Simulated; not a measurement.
# CH3, r2SCAN: a self-consistent calculation at fixed positions

Program: an electronic-structure code (development build), plane waves with its own PAW datasets. The system is an isolated atom, molecule or cluster in a periodic box.

## Input

Lengths are in Å, energies in eV and positions fractional. Keys for the starting density, mixing and convergence are left out.

```yaml
crystal:
  lattice:
    - [9.022709, 0.0, 0.0]
    - [0.0, 8.870737, 0.0]
    - [0.0, 0.0, 8.861194]
  atoms:
    - { symbol: C, position: [0.552633591, 0.521259085, 0.454120362], spin: 1.0 }
    - { symbol: H, position: [0.439414815, 0.579048825, 0.418892674] }
    - { symbol: H, position: [0.54907063, 0.540486023, 0.581107326] }
    - { symbol: H, position: [0.560585185, 0.420951175, 0.426048192] }
kpoints:
  mp_grid: { grid: [1, 1, 1], shift: [0.0, 0.0, 0.0] }
magnetization:
  spin_polarized: true
scf:
  occupations: { method: fermi_dirac }
hamiltonian:
  pseudopotentials: { kind: paw }
  xc: r2scan
basis:
  ecutwfc: 500
```

## Result

- Free energy: -297.2823 eV per cell, -74.3206 eV per atom (its zero depends on the PAW datasets)
- Energy extrapolated to zero smearing: -297.2823 eV per cell
- Valence electrons: 7
- k-points at the start of the run: 1
- Spin: collinear
- Total spin moment of the cell: about 1.0 μB

Electrons near each atom are the smooth valence density's integral over a sphere (radii in Å: C 1.06, H 0.66). The spheres may overlap, only waves up to 11 Å⁻¹ are summed, and the values aren't ionic charges. The spin moments are the program's own, from other spheres that don't overlap.

| Atom | Electrons | Spin moment, μB |
|---|---|---|
| C 1 | 4.22 | 0.12 |
| H 2 | 0.77 | -0.01 |
| H 3 | 0.82 | 0.00 |
| H 4 | 1.11 | 0.00 |

Long-wave Fourier components of the smooth valence density, as its integral over the cell times exp(-iG·r), in electrons:

| h k l | d, Å | Re | Im |
|---|---|---|---|
| 1 0 0 | 9.023 | -6.22 | 1.55 |
| 0 1 0 | 8.871 | -6.32 | 0.77 |
| 0 0 1 | 8.861 | -6.11 | -1.52 |
| 1 1 0 | 6.326 | 5.67 | -2.12 |
| 1 -1 0 | 6.326 | 5.57 | -0.75 |
| 1 0 1 | 6.322 | 5.63 | -0.04 |
| 1 0 -1 | 6.322 | 5.23 | -2.72 |
| 0 1 1 | 6.269 | 5.60 | 0.67 |
| 0 1 -1 | 6.269 | 5.45 | -2.00 |
| 1 1 1 | 5.148 | -5.20 | 0.58 |
| 1 1 -1 | 5.148 | -4.71 | 3.16 |
| 1 -1 1 | 5.148 | -5.00 | -0.38 |
| 1 -1 -1 | 5.148 | -4.76 | 1.76 |
| 2 0 0 | 4.511 | 4.33 | -2.43 |

This state isn't known to be the ground state.
